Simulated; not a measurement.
# Er2Pt5, r2SCAN: a self-consistent calculation at fixed positions

Program: an electronic-structure code (development build), plane waves with its own PAW datasets. The cell is a crystal's, with a point defect. It was generated, and needn't be a real material.

## Input

Lengths are in Å, energies in eV and positions fractional. Keys for the starting density, mixing and convergence are left out.

```yaml
crystal:
  lattice:
    - [3.985048, 0.006404, -4.057162]
    - [0.008574, 4.06697, 0.00217]
    - [3.932882, 0.010744, 4.004997]
  atoms:
    - { symbol: Er, position: [0.004081, 0.001471, 0.011666] }
    - { symbol: Er, position: [0.518937, 0.999699, 0.512697] }
    - { symbol: Pt, position: [0.246021, 0.513925, 0.757169] }
    - { symbol: Pt, position: [0.752162, 0.479505, 0.259014] }
    - { symbol: Pt, position: [0.497728, 0.996008, 0.013727] }
    - { symbol: Pt, position: [0.259068, 0.496029, 0.252684] }
    - { symbol: Pt, position: [0.746046, 0.502859, 0.751053] }
kpoints:
  mp_grid: { grid: [3, 5, 3], shift: [0.5, 0.5, 0.5] }
magnetization:
  spin_polarized: false
scf:
  occupations: { method: gaussian, width: 0.0107 }
  lower_state_search: standard
hamiltonian:
  pseudopotentials: { kind: paw }
  xc: r2scan
basis:
  ecutwfc: 500
```

## Result

- Free energy: -86881.8274 eV per cell, -12411.6896 eV per atom (its zero depends on the PAW datasets)
- Energy extrapolated to zero smearing: -86881.8257 eV per cell
- Valence electrons: 134
- k-points at the start of the run: 23
- Spin: not polarised

Electrons near each atom are the smooth valence density's integral over a sphere (radii in Å: Er 1.40, Pt 1.40). The spheres may overlap, only waves up to 11 Å⁻¹ are summed, and the values aren't ionic charges.

| Atom | Electrons |
|---|---|
| Er 1 | 20.20 |
| Er 2 | 20.24 |
| Pt 3 | 17.05 |
| Pt 4 | 17.09 |
| Pt 5 | 17.14 |
| Pt 6 | 17.09 |
| Pt 7 | 17.10 |

Long-wave Fourier components of the smooth valence density, as its integral over the cell times exp(-iG·r), in electrons:

| h k l | d, Å | Re | Im |
|---|---|---|---|
| 1 0 0 | 5.686 | -16.0 | 1.58 |
| 0 0 1 | 5.612 | 15.0 | -1.19 |
| 0 1 0 | 4.067 | -6.37 | -0.44 |
| 1 0 -1 | 4.031 | 20.6 | -2.86 |
| 1 0 1 | 3.959 | 20.0 | -4.52 |
| 1 1 0 | 3.312 | -9.20 | 0.84 |
| 1 -1 0 | 3.304 | -13.3 | 1.74 |
| 0 1 1 | 3.299 | 8.99 | -0.72 |
| 0 1 -1 | 3.287 | 15.1 | 1.25 |
| 1 -1 -1 | 2.865 | 17.5 | 0.34 |
| 1 1 -1 | 2.861 | 17.5 | 0.33 |
| 2 0 0 | 2.843 | -3.27 | -3.34 |
| 1 1 1 | 2.843 | 17.3 | -3.74 |
| 1 -1 1 | 2.831 | 17.4 | -2.31 |

This state isn't known to be the ground state.
